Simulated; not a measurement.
# I6Cs2Pd, HSE06: a self-consistent calculation at fixed positions

Program: an electronic-structure code (development build), plane waves with its own PAW datasets. The cell is a known structure type with other elements put in, at an estimated volume. It was generated, and needn't be a real material.

## Input

Lengths are in Å, energies in eV and positions fractional. Keys for the starting density, mixing and convergence are left out.

```yaml
crystal:
  lattice:
    - [0.0, 5.712242, 5.712242]
    - [5.712242, 0.0, 5.712242]
    - [5.712242, 5.712242, 0.0]
  atoms:
    - { symbol: I, position: [0.7647, 0.2353, 0.2353] }
    - { symbol: I, position: [0.2353, 0.7647, 0.2353] }
    - { symbol: I, position: [0.2353, 0.7647, 0.7647] }
    - { symbol: I, position: [0.7647, 0.2353, 0.7647] }
    - { symbol: I, position: [0.2353, 0.2353, 0.7647] }
    - { symbol: I, position: [0.7647, 0.7647, 0.2353] }
    - { symbol: Cs, position: [0.25, 0.25, 0.25] }
    - { symbol: Cs, position: [0.75, 0.75, 0.75] }
    - { symbol: Pd, position: [0.0, 0.0, 0.0] }
kpoints:
  mp_grid: { grid: [2, 2, 2], shift: [0, 0, 0] }
magnetization:
  spin_polarized: false
scf:
  occupations: { method: gaussian, width: 0.1977 }
hamiltonian:
  pseudopotentials: { kind: paw }
  xc: hse06
basis:
  ecutwfc: 420
```

## Result

The hybrid ran on the mesh above. Its free energy and density were then corrected to a 3×3×3 mesh, by adding the change that a PBE run showed between the two meshes.

- Free energy: -63439.7163 eV per cell, -7048.8574 eV per atom (its zero depends on the PAW datasets)
- Valence electrons: 138
- k-points at the start of the run: 3
- Spin: not polarised

Electrons near each atom are the smooth valence density's integral over a sphere (radii in Å: I 1.40, Cs 1.40, Pd 1.40). The spheres may overlap, only waves up to 11 Å⁻¹ are summed, and the values aren't ionic charges.

| Atom | Electrons |
|---|---|
| I 1 | 15.09 |
| I 2 | 15.09 |
| I 3 | 15.09 |
| I 4 | 15.09 |
| I 5 | 15.09 |
| I 6 | 15.09 |
| Cs 7 | 6.69 |
| Cs 8 | 6.69 |
| Pd 9 | 17.27 |

Long-wave Fourier components of the smooth valence density, as its integral over the cell times exp(-iG·r), in electrons:

| h k l | d, Å | Re | Im |
|---|---|---|---|
| 0 0 1 | 6.596 | 24.6 | 0.00 |
| 0 1 0 | 6.596 | 24.6 | 0.00 |
| 1 0 0 | 6.596 | 24.6 | 0.00 |
| 1 1 1 | 6.596 | 24.6 | 0.00 |
| 0 1 1 | 5.712 | 32.2 | 0.00 |
| 1 0 1 | 5.712 | 32.2 | 0.00 |
| 1 1 0 | 5.712 | 32.2 | 0.00 |
| 0 1 -1 | 4.039 | -1.12 | 0.00 |
| 1 0 -1 | 4.039 | -1.12 | 0.00 |
| 1 1 2 | 4.039 | -1.12 | 0.00 |
| 1 2 1 | 4.039 | -1.12 | 0.00 |
| 1 -1 0 | 4.039 | -1.12 | 0.00 |
| 2 1 1 | 4.039 | -1.12 | 0.00 |
| 0 1 2 | 3.445 | 10.7 | 0.00 |

This state isn't known to be the ground state.
